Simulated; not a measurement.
# SmCd, a composed functional: a self-consistent calculation at fixed positions

Program: an electronic-structure code (development build), plane waves with its own PAW datasets. The cell matches entry 1524195 of the Crystallography Open Database, at 0.954 times its volume per atom.

## Input

Lengths are in Å, energies in eV and positions fractional. Keys for the starting density, mixing and convergence are left out.

```yaml
crystal:
  lattice:
    - [3.740561, 0.0, 0.0]
    - [0.0, 3.740561, 0.0]
    - [0.0, 0.0, 3.740561]
  atoms:
    - { symbol: Sm, position: [0.5, 0.5, 0.5] }
    - { symbol: Cd, position: [0.0, 0.0, 0.0] }
kpoints:
  mp_grid: { grid: [5, 5, 5], shift: [0.0, 0.0, 0.0] }
magnetization:
  spin_polarized: false
scf:
  occupations: { method: fermi_dirac }
  lower_state_search: "off"
hamiltonian:
  pseudopotentials: { kind: paw }
  xc:
    exchange: { pbe: { weight: 1.0, kappa: 0.711, mu: 0.1432 } }
    correlation: pbe
basis:
  ecutwfc: 420
```

## Result

- Free energy: -16342.2356 eV per cell, -8171.1178 eV per atom (its zero depends on the PAW datasets)
- Energy extrapolated to zero smearing: -16341.8275 eV per cell
- Valence electrons: 36
- k-points at the start of the run: 10
- Spin: not polarised

Electrons near each atom are the smooth valence density's integral over a sphere (radii in Å: Sm 1.40, Cd 1.40). The spheres may overlap, only waves up to 11 Å⁻¹ are summed, and the values aren't ionic charges.

| Atom | Electrons |
|---|---|
| Sm 1 | 13.70 |
| Cd 2 | 18.84 |

Long-wave Fourier components of the smooth valence density, as its integral over the cell times exp(-iG·r), in electrons:

| h k l | d, Å | Re | Im |
|---|---|---|---|
| 0 0 1 | 3.741 | 4.91 | 0.00 |
| 0 1 0 | 3.741 | 4.91 | 0.00 |
| 1 0 0 | 3.741 | 4.91 | 0.00 |
| 0 1 1 | 2.645 | 19.8 | 0.00 |
| 0 1 -1 | 2.645 | 19.8 | 0.00 |
| 1 0 1 | 2.645 | 19.8 | 0.00 |
| 1 0 -1 | 2.645 | 19.8 | 0.00 |
| 1 1 0 | 2.645 | 19.8 | 0.00 |
| 1 -1 0 | 2.645 | 19.8 | 0.00 |
| 1 1 1 | 2.160 | 4.11 | 0.00 |
| 1 1 -1 | 2.160 | 4.11 | 0.00 |
| 1 -1 1 | 2.160 | 4.11 | 0.00 |
| 1 -1 -1 | 2.160 | 4.11 | 0.00 |
| 0 0 2 | 1.870 | 12.9 | 0.00 |

This state isn't known to be the ground state.
